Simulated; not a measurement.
# Zn2Ag2F6H2O4In2, PBE: a self-consistent calculation at fixed positions

Program: an electronic-structure code (development build), plane waves with its own PAW datasets. The cell is a stack of two films. It was generated, and needn't be a real material.

## Input

Lengths are in Å, energies in eV and positions fractional. Keys for the starting density, mixing and convergence are left out.

```yaml
crystal:
  lattice:
    - [5.346859, -0.008383, -0.006361]
    - [0.005578, -3.555391, 0.004742]
    - [-0.012724, -0.014257, 10.667884]
  atoms:
    - { symbol: Zn, position: [0.576632, 0.594979, 0.205302] }
    - { symbol: Zn, position: [0.098023, 0.588349, 0.488863] }
    - { symbol: Ag, position: [0.09585, 0.089803, 0.211045] }
    - { symbol: Ag, position: [0.618415, 0.132994, 0.502412] }
    - { symbol: F, position: [0.332886, 0.56709, 0.074414] }
    - { symbol: F, position: [0.894426, 0.59177, 0.350077] }
    - { symbol: F, position: [0.589231, 0.069332, 0.197385] }
    - { symbol: F, position: [0.10885, 0.122315, 0.499744] }
    - { symbol: F, position: [0.839533, 0.596193, 0.076056] }
    - { symbol: F, position: [0.351083, 0.611976, 0.340714] }
    - { symbol: H, position: [0.422885, 0.557032, 0.919314] }
    - { symbol: H, position: [0.923683, 0.05852, 0.753829] }
    - { symbol: O, position: [0.569607, 0.605456, 0.846206] }
    - { symbol: O, position: [0.032516, 0.068893, 0.814845] }
    - { symbol: O, position: [0.252867, 0.556836, 0.640562] }
    - { symbol: O, position: [0.782019, 0.043359, 0.662566] }
    - { symbol: In, position: [0.899034, 0.574007, 0.920871] }
    - { symbol: In, position: [0.409894, 0.075376, 0.734948] }
kpoints:
  mp_grid: { grid: [4, 5, 2], shift: [0.0, 0.5, 0.5] }
magnetization:
  spin_polarized: false
scf:
  occupations: { method: fermi_dirac }
  lower_state_search: "off"
hamiltonian:
  pseudopotentials: { kind: paw }
  xc: pbe
basis:
  ecutwfc: 420
```

## Result

- Free energy: -40157.2745 eV per cell, -2230.9597 eV per atom (its zero depends on the PAW datasets)
- Energy extrapolated to zero smearing: -40157.2318 eV per cell
- Valence electrons: 156
- k-points at the start of the run: 20
- Spin: not polarised

Electrons near each atom are the smooth valence density's integral over a sphere (radii in Å: Zn 1.40, Ag 1.40, F 0.96, H 0.66, O 0.95, In 1.40). The spheres may overlap, only waves up to 11 Å⁻¹ are summed, and the values aren't ionic charges.

| Atom | Electrons |
|---|---|
| Zn 1 | 12.93 |
| Zn 2 | 13.19 |
| Ag 3 | 17.79 |
| Ag 4 | 18.12 |
| F 5 | 6.71 |
| F 6 | 6.72 |
| F 7 | 6.86 |
| F 8 | 6.87 |
| F 9 | 6.94 |
| F 10 | 6.74 |
| H 11 | 0.75 |
| H 12 | 1.51 |
| O 13 | 5.81 |
| O 14 | 5.94 |
| O 15 | 5.67 |
| O 16 | 5.74 |
| In 17 | 12.48 |
| In 18 | 11.60 |

Long-wave Fourier components of the smooth valence density, as its integral over the cell times exp(-iG·r), in electrons:

| h k l | d, Å | Re | Im |
|---|---|---|---|
| 0 0 1 | 10.668 | -13.2 | -14.2 |
| 1 0 0 | 5.347 | 2.72 | 0.21 |
| 0 0 2 | 5.334 | -6.76 | -8.72 |
| 1 0 -1 | 4.785 | 4.58 | 9.82 |
| 1 0 1 | 4.776 | 1.13 | 3.13 |
| 1 0 -2 | 3.781 | 14.8 | -1.77 |
| 1 0 2 | 3.772 | 5.61 | 18.0 |
| 0 0 3 | 3.556 | -33.6 | 6.59 |
| 0 1 0 | 3.555 | -3.38 | -0.48 |
| 0 1 1 | 3.376 | -9.09 | 22.8 |
| 0 1 -1 | 3.370 | -20.0 | 4.52 |
| 1 1 0 | 2.965 | -1.69 | 1.92 |
| 1 0 -3 | 2.964 | 7.59 | -9.51 |
| 0 1 2 | 2.962 | -27.0 | -11.5 |

This state isn't known to be the ground state.
